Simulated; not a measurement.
# Cu2Sc2O4F, PBE: a self-consistent calculation at fixed positions

Program: an electronic-structure code (development build), plane waves with its own PAW datasets. The cell is a crystal's, with a point defect. It was generated, and needn't be a real material.

## Input

Lengths are in Å, energies in eV and positions fractional. Keys for the starting density, mixing and convergence are left out.

```yaml
crystal:
  lattice:
    - [3.309902, 0.005719, 0.019333]
    - [-1.649998, 2.935692, -0.084845]
    - [0.068086, -0.305722, 11.972516]
  atoms:
    - { symbol: Cu, position: [0.317154, 0.682378, 0.253977] }
    - { symbol: Cu, position: [0.687231, 0.296975, 0.755921] }
    - { symbol: Sc, position: [0.026128, 0.020017, 0.994819] }
    - { symbol: Sc, position: [0.984852, 0.015024, 0.49527] }
    - { symbol: O, position: [0.25809, 0.627947, 0.102715] }
    - { symbol: O, position: [0.664427, 0.299712, 0.582057] }
    - { symbol: O, position: [0.312194, 0.685017, 0.399542] }
    - { symbol: O, position: [0.643027, 0.335832, 0.908479] }
    - { symbol: F, position: [0.652454, 0.318327, 0.162884] }
kpoints:
  mp_grid: { grid: [6, 6, 2], shift: [0.0, 0.0, 0.0] }
magnetization:
  spin_polarized: false
scf:
  occupations: { method: fermi_dirac }
  lower_state_search: "off"
hamiltonian:
  pseudopotentials: { kind: paw }
  xc: pbe
basis:
  ecutwfc: 420
```

## Result

- Free energy: -20604.0461 eV per cell, -2289.3385 eV per atom (its zero depends on the PAW datasets)
- Energy extrapolated to zero smearing: -20603.9856 eV per cell
- Valence electrons: 91
- k-points at the start of the run: 40
- Spin: not polarised

Electrons near each atom are the smooth valence density's integral over a sphere (radii in Å: Cu 1.40, Sc 1.40, O 0.95, F 0.96). The spheres may overlap, only waves up to 11 Å⁻¹ are summed, and the values aren't ionic charges.

| Atom | Electrons |
|---|---|
| Cu 1 | 19.27 |
| Cu 2 | 18.54 |
| Sc 3 | 9.67 |
| Sc 4 | 9.73 |
| O 5 | 5.67 |
| O 6 | 5.67 |
| O 7 | 5.75 |
| O 8 | 5.71 |
| F 9 | 6.68 |

Long-wave Fourier components of the smooth valence density, as its integral over the cell times exp(-iG·r), in electrons:

| h k l | d, Å | Re | Im |
|---|---|---|---|
| 0 0 1 | 11.960 | 3.58 | -6.80 |
| 0 0 2 | 5.980 | -11.3 | -2.31 |
| 0 0 3 | 3.987 | -7.79 | 0.17 |
| 0 0 4 | 2.990 | 25.6 | 1.94 |
| 0 1 0 | 2.936 | -8.60 | -7.73 |
| 1 0 0 | 2.888 | -9.30 | 2.88 |
| 0 1 -1 | 2.885 | -33.7 | -8.40 |
| 1 -1 0 | 2.878 | -21.6 | -3.20 |
| 1 -1 1 | 2.821 | 23.1 | -2.86 |
| 0 1 1 | 2.818 | 27.5 | 0.73 |
| 1 0 -1 | 2.817 | 29.8 | -0.63 |
| 1 0 1 | 2.798 | -31.4 | 2.39 |
| 1 -1 -1 | 2.776 | -23.0 | -6.84 |
| 0 1 -2 | 2.690 | 23.7 | -2.31 |

This state isn't known to be the ground state.
